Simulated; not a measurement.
# Bi2O9PbNb2, PBE: a self-consistent calculation at fixed positions

Program: an electronic-structure code (development build), plane waves with its own PAW datasets. The cell is strained, with displaced atoms. It was generated, and needn't be a real material.

## Input

Lengths are in Å, energies in eV and positions fractional. Keys for the starting density, mixing and convergence are left out.

```yaml
crystal:
  lattice:
    - [-2.828001, 2.777, -0.040878]
    - [2.704021, -0.313375, 12.965934]
    - [2.841444, 2.790416, -0.09711]
  atoms:
    - { symbol: Bi, position: [0.190451, 0.403607, 0.80141], spin: 0.0 }
    - { symbol: Bi, position: [0.813365, 0.605333, 0.207085], spin: 0.0 }
    - { symbol: O, position: [0.230367, 0.504596, 0.209], spin: 0.0 }
    - { symbol: O, position: [0.502592, 0.004341, 0.518066], spin: 0.0 }
    - { symbol: Pb, position: [0.964268, 0.006903, 0.985726], spin: 0.0 }
    - { symbol: O, position: [0.078258, 0.177894, 0.430698], spin: 0.0 }
    - { symbol: O, position: [0.416926, 0.830043, 0.070096], spin: 0.0 }
    - { symbol: Nb, position: [0.411701, 0.826478, 0.553725], spin: 1.0 }
    - { symbol: Nb, position: [0.581191, 0.173173, 0.398635], spin: 1.0 }
    - { symbol: O, position: [0.353011, 0.656474, 0.702059], spin: 0.0 }
    - { symbol: O, position: [0.689441, 0.352931, 0.322316], spin: 0.0 }
    - { symbol: O, position: [0.928448, 0.821714, 0.60228], spin: 0.0 }
    - { symbol: O, position: [0.57664, 0.172444, 0.916039], spin: 0.0 }
    - { symbol: O, position: [0.75687, 0.503779, 0.699439], spin: 0.0 }
kpoints:
  mp_grid: { grid: [5, 2, 5], shift: [0.5, 0.5, 0.0] }
magnetization:
  spin_polarized: true
scf:
  occupations: { method: cold, width: 0.0736 }
hamiltonian:
  pseudopotentials: { kind: paw }
  xc: pbe
basis:
  ecutwfc: 420
```

## Result

- Free energy: -50912.2208 eV per cell, -3636.5872 eV per atom (its zero depends on the PAW datasets)
- Energy extrapolated to zero smearing: -50912.2208 eV per cell
- Valence electrons: 124
- k-points at the start of the run: 25
- Spin: collinear, with every site's spin moment under 0.01 μB

Electrons near each atom are the smooth valence density's integral over a sphere (radii in Å: Bi 1.40, O 0.95, Pb 1.40, Nb 1.40). The spheres may overlap, only waves up to 11 Å⁻¹ are summed, and the values aren't ionic charges.

| Atom | Electrons |
|---|---|
| Bi 1 | 12.53 |
| Bi 2 | 12.52 |
| O 3 | 5.61 |
| O 4 | 5.59 |
| Pb 5 | 11.73 |
| O 6 | 5.72 |
| O 7 | 5.72 |
| Nb 8 | 11.67 |
| Nb 9 | 11.66 |
| O 10 | 5.46 |
| O 11 | 5.44 |
| O 12 | 5.72 |
| O 13 | 5.72 |
| O 14 | 5.59 |

Long-wave Fourier components of the smooth valence density, as its integral over the cell times exp(-iG·r), in electrons:

| h k l | d, Å | Re | Im |
|---|---|---|---|
| 0 1 0 | 12.980 | -0.34 | 0.40 |
| 0 2 0 | 6.490 | 6.83 | -2.05 |
| 0 3 0 | 4.327 | -17.0 | -2.22 |
| 0 0 1 | 3.962 | -8.55 | 0.53 |
| 1 -1 0 | 3.929 | -11.2 | 2.13 |
| 1 0 0 | 3.904 | -7.10 | 2.04 |
| 0 1 1 | 3.904 | -8.22 | 0.57 |
| 0 1 -1 | 3.684 | -0.18 | -1.07 |
| 1 -2 0 | 3.632 | -0.32 | 1.28 |
| 1 1 0 | 3.574 | -2.44 | 0.80 |
| 0 2 1 | 3.549 | 0.29 | 0.77 |
| 0 4 0 | 3.245 | -10.2 | -0.43 |
| 0 2 -1 | 3.236 | 25.6 | -2.71 |
| 1 -3 0 | 3.183 | 24.1 | 4.64 |

This state isn't known to be the ground state.
